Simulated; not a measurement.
# Rb4Y4Ga4, a composed functional: a self-consistent calculation at fixed positions

Program: an electronic-structure code (development build), plane waves with its own PAW datasets. The cell is a known structure type with other elements put in, at an estimated volume, with no exact symmetry. It was generated, and needn't be a real material.

## Input

Lengths are in Å, energies in eV and positions fractional. Keys for the starting density, mixing and convergence are left out.

```yaml
crystal:
  lattice:
    - [7.70340766, 0.04084327, 0.04394443]
    - [0.02779312, 5.26972466, -0.023025]
    - [0.04815856, -0.0370807, 8.4698846]
  atoms:
    - { symbol: Rb, position: [0.572665, 0.253305, 0.162357] }
    - { symbol: Rb, position: [0.940644, 0.754338, 0.647015] }
    - { symbol: Rb, position: [0.070114, 0.246218, 0.323292] }
    - { symbol: Rb, position: [0.443556, 0.788877, 0.854413] }
    - { symbol: "Y", position: [0.201472, 0.243183, 0.946552] }
    - { symbol: "Y", position: [0.313141, 0.781621, 0.460637] }
    - { symbol: "Y", position: [0.677509, 0.268247, 0.541541] }
    - { symbol: "Y", position: [0.782022, 0.754626, 0.038955] }
    - { symbol: Ga, position: [0.584922, 0.227036, 0.833241] }
    - { symbol: Ga, position: [0.886125, 0.787705, 0.302919] }
    - { symbol: Ga, position: [0.129421, 0.199702, 0.650329] }
    - { symbol: Ga, position: [0.37715, 0.718075, 0.173646] }
kpoints:
  mp_grid: { grid: [3, 4, 2], shift: [0.5, 0.0, 0.0] }
magnetization:
  spin_polarized: false
scf:
  occupations: { method: methfessel_paxton, width: 0.0899 }
  lower_state_search: "off"
hamiltonian:
  pseudopotentials: { kind: paw }
  xc: { exchange: r2scan, correlation: pbesol }
basis:
  ecutwfc: 500
```

## Result

- Free energy: -43772.9545 eV per cell, -3647.7462 eV per atom (its zero depends on the PAW datasets)
- Energy extrapolated to zero smearing: -43772.9543 eV per cell
- Valence electrons: 132
- k-points at the start of the run: 14
- Spin: not polarised

Electrons near each atom are the smooth valence density's integral over a sphere (radii in Å: Rb 1.40, Y 1.40, Ga 1.40). The spheres may overlap, only waves up to 11 Å⁻¹ are summed, and the values aren't ionic charges.

| Atom | Electrons |
|---|---|
| Rb 1 | 7.66 |
| Rb 2 | 7.63 |
| Rb 3 | 7.65 |
| Rb 4 | 7.74 |
| Y 5 | 8.90 |
| Y 6 | 8.93 |
| Y 7 | 8.87 |
| Y 8 | 8.99 |
| Ga 9 | 12.23 |
| Ga 10 | 12.17 |
| Ga 11 | 12.15 |
| Ga 12 | 12.16 |

Long-wave Fourier components of the smooth valence density, as its integral over the cell times exp(-iG·r), in electrons:

| h k l | d, Å | Re | Im |
|---|---|---|---|
| 0 0 1 | 8.469 | 1.08 | -2.22 |
| 1 0 0 | 7.703 | -4.79 | -2.94 |
| 1 0 1 | 5.731 | -17.2 | -0.87 |
| 1 0 -1 | 5.666 | -21.9 | 5.50 |
| 0 1 0 | 5.269 | 8.80 | -0.17 |
| 0 1 -1 | 4.492 | -28.0 | -2.53 |
| 0 1 1 | 4.456 | 23.0 | 6.27 |
| 1 1 0 | 4.371 | 0.78 | 1.14 |
| 1 -1 0 | 4.328 | 6.13 | -3.44 |
| 0 0 2 | 4.235 | -8.68 | -2.75 |
| 1 1 -1 | 3.885 | -11.6 | 8.76 |
| 1 1 1 | 3.883 | -7.35 | -1.33 |
| 1 -1 1 | 3.875 | 11.3 | 1.72 |
| 2 0 0 | 3.851 | 0.61 | -1.80 |

This state isn't known to be the ground state.
